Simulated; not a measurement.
# I3CsGe, CAM-B3LYP: a self-consistent calculation at fixed positions

Program: an electronic-structure code (development build), plane waves with its own PAW datasets. The cell is strained, with displaced atoms. It was generated, and needn't be a real material.

## Input

Lengths are in Å, energies in eV and positions fractional. Keys for the starting density, mixing and convergence are left out.

```yaml
crystal:
  lattice:
    - [4.060252, 2.316668, 3.484494]
    - [-4.143417, 2.374023, 3.543638]
    - [0.008088, -4.877503, 3.641509]
  atoms:
    - { symbol: I, position: [0.511575, 0.001278, 0.513641] }
    - { symbol: I, position: [0.494577, 0.502545, 0.996405] }
    - { symbol: I, position: [0.0109, 0.507429, 0.503794] }
    - { symbol: Cs, position: [0.012098, 0.010729, 0.011765] }
    - { symbol: Ge, position: [0.549126, 0.529569, 0.541832] }
kpoints:
  mp_grid: { grid: [2, 2, 2], shift: [0, 0, 0] }
magnetization:
  spin_polarized: false
scf:
  occupations: { method: fermi_dirac }
hamiltonian:
  pseudopotentials: { kind: paw }
  xc: cam_b3lyp
basis:
  ecutwfc: 420
```

## Result

The hybrid ran on the mesh above. Its free energy and density were then corrected to a 3×3×3 mesh, by adding the change that a BLYP run showed between the two meshes.

- Free energy: -32614.1531 eV per cell, -6522.8306 eV per atom (its zero depends on the PAW datasets)
- Valence electrons: 74
- k-points at the start of the run: 8
- Spin: not polarised

Electrons near each atom are the smooth valence density's integral over a sphere (radii in Å: I 1.40, Cs 1.40, Ge 1.40). The spheres may overlap, only waves up to 11 Å⁻¹ are summed, and the values aren't ionic charges.

| Atom | Electrons |
|---|---|
| I 1 | 15.14 |
| I 2 | 15.13 |
| I 3 | 15.17 |
| Cs 4 | 6.65 |
| Ge 5 | 12.53 |

Long-wave Fourier components of the smooth valence density, as its integral over the cell times exp(-iG·r), in electrons:

| h k l | d, Å | Re | Im |
|---|---|---|---|
| 0 0 1 | 6.078 | -20.1 | 4.67 |
| 0 1 0 | 5.940 | -20.3 | 2.63 |
| 1 0 0 | 5.824 | -19.9 | 2.79 |
| 0 1 1 | 4.324 | 2.09 | -5.36 |
| 1 0 1 | 4.290 | 1.32 | -8.38 |
| 1 1 0 | 4.218 | 1.93 | -3.24 |
| 0 1 -1 | 4.177 | 3.14 | 0.10 |
| 1 0 -1 | 4.125 | 3.10 | 0.07 |
| 1 -1 0 | 4.101 | 3.03 | 0.33 |
| 1 1 1 | 3.555 | 30.7 | 3.22 |
| 1 -1 1 | 3.405 | 27.7 | 2.14 |
| 1 -1 -1 | 3.394 | 27.2 | -0.62 |
| 1 1 -1 | 3.383 | 27.2 | 1.06 |
| 0 0 2 | 3.039 | 41.9 | -7.01 |

This state isn't known to be the ground state.
